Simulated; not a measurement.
# Cu4Sc4O8, PBE: a self-consistent calculation at fixed positions

Program: an electronic-structure code (development build), plane waves with its own PAW datasets. The cell is a slab in vacuum. It was generated, and needn't be a real material.

## Input

Lengths are in Å, energies in eV and positions fractional. Keys for the starting density, mixing and convergence are left out.

```yaml
crystal:
  lattice:
    - [3.196162, 0.0, 0.0]
    - [1.598973, 11.611709, 0.0]
    - [0.0, 0.0, 22.58319017]
  atoms:
    - { symbol: Cu, position: [0.650069, 0.793184, 0.46874158] }
    - { symbol: Cu, position: [0.148075, 0.84947, 0.58673757] }
    - { symbol: Cu, position: [0.893033, 0.27463, 0.45266974] }
    - { symbol: Cu, position: [0.398267, 0.331096, 0.5695952] }
    - { symbol: Sc, position: [0.084011, 0.004496, 0.39278531] }
    - { symbol: Sc, position: [0.529969, 0.055019, 0.5166349] }
    - { symbol: Sc, position: [0.302313, 0.517179, 0.45317363] }
    - { symbol: Sc, position: [0.776009, 0.594152, 0.57707522] }
    - { symbol: O, position: [0.546637, 0.947611, 0.44815985] }
    - { symbol: O, position: [0.064745, 0.006364, 0.56955097] }
    - { symbol: O, position: [0.863412, 0.428515, 0.42789313] }
    - { symbol: O, position: [0.292934, 0.486196, 0.544708] }
    - { symbol: O, position: [0.745182, 0.641226, 0.48556058] }
    - { symbol: O, position: [0.225209, 0.692906, 0.60721469] }
    - { symbol: O, position: [0.007189, 0.127792, 0.46693822] }
    - { symbol: O, position: [0.479834, 0.179382, 0.58536398] }
kpoints:
  mp_grid: { grid: [6, 2, 1], shift: [0.0, 0.5, 0.0] }
magnetization:
  spin_polarized: false
scf:
  occupations: { method: fermi_dirac }
hamiltonian:
  pseudopotentials: { kind: paw }
  xc: pbe
basis:
  ecutwfc: 420
efield:
  axis: 3
  dipole_correction: true
```

## Result

- Free energy: -39591.6922 eV per cell, -2474.4808 eV per atom (its zero depends on the PAW datasets)
- Energy extrapolated to zero smearing: -39591.5673 eV per cell
- Valence electrons: 168
- k-points at the start of the run: 6
- Spin: not polarised

Electrons near each atom are the smooth valence density's integral over a sphere (radii in Å: Cu 1.40, Sc 1.40, O 0.95). The spheres may overlap, only waves up to 11 Å⁻¹ are summed, and the values aren't ionic charges.

| Atom | Electrons |
|---|---|
| Cu 1 | 18.98 |
| Cu 2 | 18.76 |
| Cu 3 | 19.12 |
| Cu 4 | 18.90 |
| Sc 5 | 9.60 |
| Sc 6 | 10.20 |
| Sc 7 | 10.00 |
| Sc 8 | 9.83 |
| O 9 | 5.77 |
| O 10 | 5.64 |
| O 11 | 5.74 |
| O 12 | 5.73 |
| O 13 | 5.71 |
| O 14 | 5.68 |
| O 15 | 5.78 |
| O 16 | 5.49 |

Long-wave Fourier components of the smooth valence density, as its integral over the cell times exp(-iG·r), in electrons:

| h k l | d, Å | Re | Im |
|---|---|---|---|
| 0 0 1 | 22.583 | -153 | 9.61 |
| 0 1 0 | 11.612 | 6.40 | 0.50 |
| 0 0 2 | 11.292 | 112 | -15.1 |
| 0 1 1 | 10.327 | -11.1 | -3.20 |
| 0 1 -1 | 10.327 | 1.78 | 4.18 |
| 0 1 2 | 8.095 | 10.4 | 2.36 |
| 0 1 -2 | 8.095 | -9.18 | -7.75 |
| 0 0 3 | 7.528 | -59.6 | 13.4 |
| 0 1 3 | 6.316 | -5.25 | 0.81 |
| 0 1 -3 | 6.316 | 11.5 | 7.73 |
| 0 2 0 | 5.806 | -8.17 | 18.2 |
| 0 0 4 | 5.646 | 8.84 | -3.50 |
| 0 2 1 | 5.623 | 6.33 | -24.4 |
| 0 2 -1 | 5.623 | 10.1 | -7.97 |

This state isn't known to be the ground state.
